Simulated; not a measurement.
# Co12Er, a composed functional: a self-consistent calculation at fixed positions

Program: an electronic-structure code (development build), plane waves with its own PAW datasets. The cell is a known structure type with other elements put in, at an estimated volume. It was generated, and needn't be a real material.

## Input

Lengths are in Å, energies in eV and positions fractional. Keys for the starting density, mixing and convergence are left out.

```yaml
crystal:
  lattice:
    - [0.0, 0.0, 4.425667]
    - [3.986835, -3.986835, 2.212834]
    - [3.986835, 3.986835, -2.212834]
  atoms:
    - { symbol: Co, position: [0.0, 0.36, 0.36] }
    - { symbol: Co, position: [0.36, 0.64, 0.36] }
    - { symbol: Co, position: [0.0, 0.64, 0.64] }
    - { symbol: Co, position: [0.64, 0.36, 0.64] }
    - { symbol: Co, position: [0.5, 0.0, 0.5] }
    - { symbol: Co, position: [0.5, 0.5, 0.0] }
    - { symbol: Co, position: [0.0, 0.0, 0.5] }
    - { symbol: Co, position: [0.0, 0.5, 0.0] }
    - { symbol: Co, position: [0.5, 0.78, 0.78] }
    - { symbol: Co, position: [0.28, 0.22, 0.78] }
    - { symbol: Co, position: [0.5, 0.22, 0.22] }
    - { symbol: Co, position: [0.72, 0.78, 0.22] }
    - { symbol: Er, position: [0.0, 0.0, 0.0] }
kpoints:
  mp_grid: { grid: [5, 3, 3], shift: [0.0, 0.5, 0.5] }
magnetization:
  spin_polarized: false
scf:
  occupations: { method: fermi_dirac }
  lower_state_search: "off"
hamiltonian:
  pseudopotentials: { kind: paw }
  xc: { exchange: { pbe: 0.84, rpbe: 0.16 }, correlation: pbe }
basis:
  ecutwfc: 420
```

## Result

- Free energy: -73608.4817 eV per cell, -5662.1909 eV per atom (its zero depends on the PAW datasets)
- Energy extrapolated to zero smearing: -73607.7388 eV per cell
- Valence electrons: 226
- k-points at the start of the run: 16
- Spin: not polarised

Electrons near each atom are the smooth valence density's integral over a sphere (radii in Å: Co 1.39, Er 1.40). The spheres may overlap, only waves up to 11 Å⁻¹ are summed, and the values aren't ionic charges.

| Atom | Electrons |
|---|---|
| Co 1 | 17.13 |
| Co 2 | 17.13 |
| Co 3 | 17.13 |
| Co 4 | 17.13 |
| Co 5 | 17.56 |
| Co 6 | 17.56 |
| Co 7 | 17.56 |
| Co 8 | 17.56 |
| Co 9 | 17.30 |
| Co 10 | 17.30 |
| Co 11 | 17.30 |
| Co 12 | 17.30 |
| Er 13 | 20.22 |

Long-wave Fourier components of the smooth valence density, as its integral over the cell times exp(-iG·r), in electrons:

| h k l | d, Å | Re | Im |
|---|---|---|---|
| 0 1 0 | 5.638 | -8.64 | 0.00 |
| 0 0 1 | 5.638 | -8.64 | 0.00 |
| 0 1 1 | 3.987 | -14.7 | 0.00 |
| 0 1 -1 | 3.987 | -14.7 | 0.00 |
| 1 0 -1 | 3.870 | -6.39 | 0.00 |
| 1 1 0 | 3.870 | -6.39 | 0.00 |
| 1 1 -1 | 3.870 | -6.39 | 0.00 |
| 1 0 0 | 3.870 | -6.39 | 0.00 |
| 0 2 0 | 2.819 | 8.18 | 0.00 |
| 0 0 2 | 2.819 | 8.18 | 0.00 |
| 1 2 0 | 2.777 | 11.8 | 0.00 |
| 1 2 -1 | 2.777 | 11.8 | 0.00 |
| 1 -1 -1 | 2.777 | 11.8 | 0.00 |
| 1 0 1 | 2.777 | 11.8 | 0.00 |

This state isn't known to be the ground state.
